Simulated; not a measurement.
# Bi8Rh4, PBE: a self-consistent calculation at fixed positions

Program: an electronic-structure code (development build), plane waves with its own PAW datasets. The cell is a crystal's, with a point defect. It was generated, and needn't be a real material.

## Input

Lengths are in Å, energies in eV and positions fractional. Keys for the starting density, mixing and convergence are left out.

```yaml
crystal:
  lattice:
    - [6.917263, 0.017107, 0.024189]
    - [-1.945225, 6.871869, 0.00595]
    - [-1.331862, -2.271168, 6.672501]
  atoms:
    - { symbol: Bi, position: [0.233504, 0.688196, 0.997447] }
    - { symbol: Bi, position: [0.768715, 0.323048, 0.023779] }
    - { symbol: Bi, position: [0.252553, 0.173928, 0.994908] }
    - { symbol: Rh, position: [0.748297, 0.848309, 0.035588] }
    - { symbol: Bi, position: [0.306149, 0.075326, 0.474516] }
    - { symbol: Bi, position: [0.733755, 0.980487, 0.521546] }
    - { symbol: Bi, position: [0.263142, 0.528176, 0.466047] }
    - { symbol: Bi, position: [0.759347, 0.453905, 0.563892] }
    - { symbol: Rh, position: [0.456048, 0.884451, 0.746209] }
    - { symbol: Rh, position: [0.543092, 0.094376, 0.202522] }
    - { symbol: Bi, position: [0.456958, 0.448279, 0.761869] }
    - { symbol: Rh, position: [0.547514, 0.524123, 0.209588] }
kpoints:
  mp_grid: { grid: [3, 3, 3], shift: [0.0, 0.0, 0.0] }
magnetization:
  spin_polarized: false
scf:
  occupations: { method: fermi_dirac }
  lower_state_search: "off"
hamiltonian:
  pseudopotentials: { kind: paw }
  xc: pbe
basis:
  ecutwfc: 420
```

## Result

- Free energy: -124778.6543 eV per cell, -10398.2212 eV per atom (its zero depends on the PAW datasets)
- Energy extrapolated to zero smearing: -124778.5003 eV per cell
- Valence electrons: 188
- k-points at the start of the run: 14
- Spin: not polarised

Electrons near each atom are the smooth valence density's integral over a sphere (radii in Å: Bi 1.40, Rh 1.40). The spheres may overlap, only waves up to 11 Å⁻¹ are summed, and the values aren't ionic charges.

| Atom | Electrons |
|---|---|
| Bi 1 | 12.78 |
| Bi 2 | 12.87 |
| Bi 3 | 12.91 |
| Rh 4 | 15.91 |
| Bi 5 | 12.92 |
| Bi 6 | 12.77 |
| Bi 7 | 13.00 |
| Bi 8 | 12.87 |
| Rh 9 | 16.23 |
| Rh 10 | 16.39 |
| Bi 11 | 13.25 |
| Rh 12 | 16.23 |

Long-wave Fourier components of the smooth valence density, as its integral over the cell times exp(-iG·r), in electrons:

| h k l | d, Å | Re | Im |
|---|---|---|---|
| 0 0 1 | 6.681 | 12.5 | -4.14 |
| 0 1 0 | 6.515 | 0.41 | -4.27 |
| 1 0 0 | 6.413 | -59.8 | 4.30 |
| 0 1 -1 | 5.656 | 12.4 | 5.20 |
| 1 -1 0 | 5.595 | -4.61 | 1.99 |
| 1 0 -1 | 5.415 | -10.4 | 1.95 |
| 1 -1 1 | 4.374 | -3.54 | -5.50 |
| 1 -1 -1 | 4.209 | 10.2 | 3.43 |
| 1 1 -1 | 4.121 | -9.72 | 0.30 |
| 1 0 1 | 4.106 | 8.75 | 6.75 |
| 0 1 1 | 4.060 | -6.28 | 3.50 |
| 1 1 0 | 3.959 | -2.43 | 4.01 |
| 0 1 -2 | 3.455 | 7.77 | -2.41 |
| 1 -2 0 | 3.396 | 12.6 | 6.83 |

This state isn't known to be the ground state.
